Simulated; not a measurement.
# DyAg2In, r2SCAN: a self-consistent calculation at fixed positions

Program: an electronic-structure code (development build), plane waves with its own PAW datasets. The cell matches entry 1509789 of the Crystallography Open Database, at 1.062 times its volume per atom.

## Input

Lengths are in Å, energies in eV and positions fractional. Keys for the starting density, mixing and convergence are left out.

```yaml
crystal:
  lattice:
    - [0.0, 3.504513, 3.504513]
    - [3.504513, 0.0, 3.504513]
    - [3.504513, 3.504513, 0.0]
  atoms:
    - { symbol: Dy, position: [0.0, 0.0, 0.0] }
    - { symbol: Ag, position: [0.25, 0.25, 0.25] }
    - { symbol: Ag, position: [0.75, 0.75, 0.75] }
    - { symbol: In, position: [0.5, 0.5, 0.5] }
kpoints:
  mp_grid: { grid: [5, 5, 5], shift: [0.0, 0.0, 0.0] }
magnetization:
  spin_polarized: false
scf:
  occupations: { method: fermi_dirac, width: 0.014 }
  lower_state_search: "off"
hamiltonian:
  pseudopotentials: { kind: paw }
  xc: r2scan
basis:
  ecutwfc: 500
```

## Result

- Free energy: -31434.1172 eV per cell, -7858.5293 eV per atom (its zero depends on the PAW datasets)
- Energy extrapolated to zero smearing: -31434.1035 eV per cell
- Valence electrons: 71
- k-points at the start of the run: 10
- Spin: not polarised

Electrons near each atom are the smooth valence density's integral over a sphere (radii in Å: Dy 1.40, Ag 1.40, In 1.40). The spheres may overlap, only waves up to 11 Å⁻¹ are summed, and the values aren't ionic charges.

| Atom | Electrons |
|---|---|
| Dy 1 | 17.85 |
| Ag 2 | 18.12 |
| Ag 3 | 18.12 |
| In 4 | 11.45 |

Long-wave Fourier components of the smooth valence density, as its integral over the cell times exp(-iG·r), in electrons:

| h k l | d, Å | Re | Im |
|---|---|---|---|
| 0 0 1 | 4.047 | 5.62 | 0.00 |
| 0 1 0 | 4.047 | 5.62 | 0.00 |
| 1 0 0 | 4.047 | 5.62 | 0.00 |
| 1 1 1 | 4.047 | 5.62 | 0.00 |
| 0 1 1 | 3.505 | -5.47 | 0.00 |
| 1 0 1 | 3.505 | -5.47 | 0.00 |
| 1 1 0 | 3.505 | -5.47 | 0.00 |
| 0 1 -1 | 2.478 | 38.5 | 0.00 |
| 1 0 -1 | 2.478 | 38.5 | 0.00 |
| 1 1 2 | 2.478 | 38.5 | 0.00 |
| 1 2 1 | 2.478 | 38.5 | 0.00 |
| 1 -1 0 | 2.478 | 38.5 | 0.00 |
| 2 1 1 | 2.478 | 38.5 | 0.00 |
| 0 1 2 | 2.113 | 4.17 | 0.00 |

A later search on this cell and these settings reached a state 71 meV per atom lower, so the state above isn't the ground state.
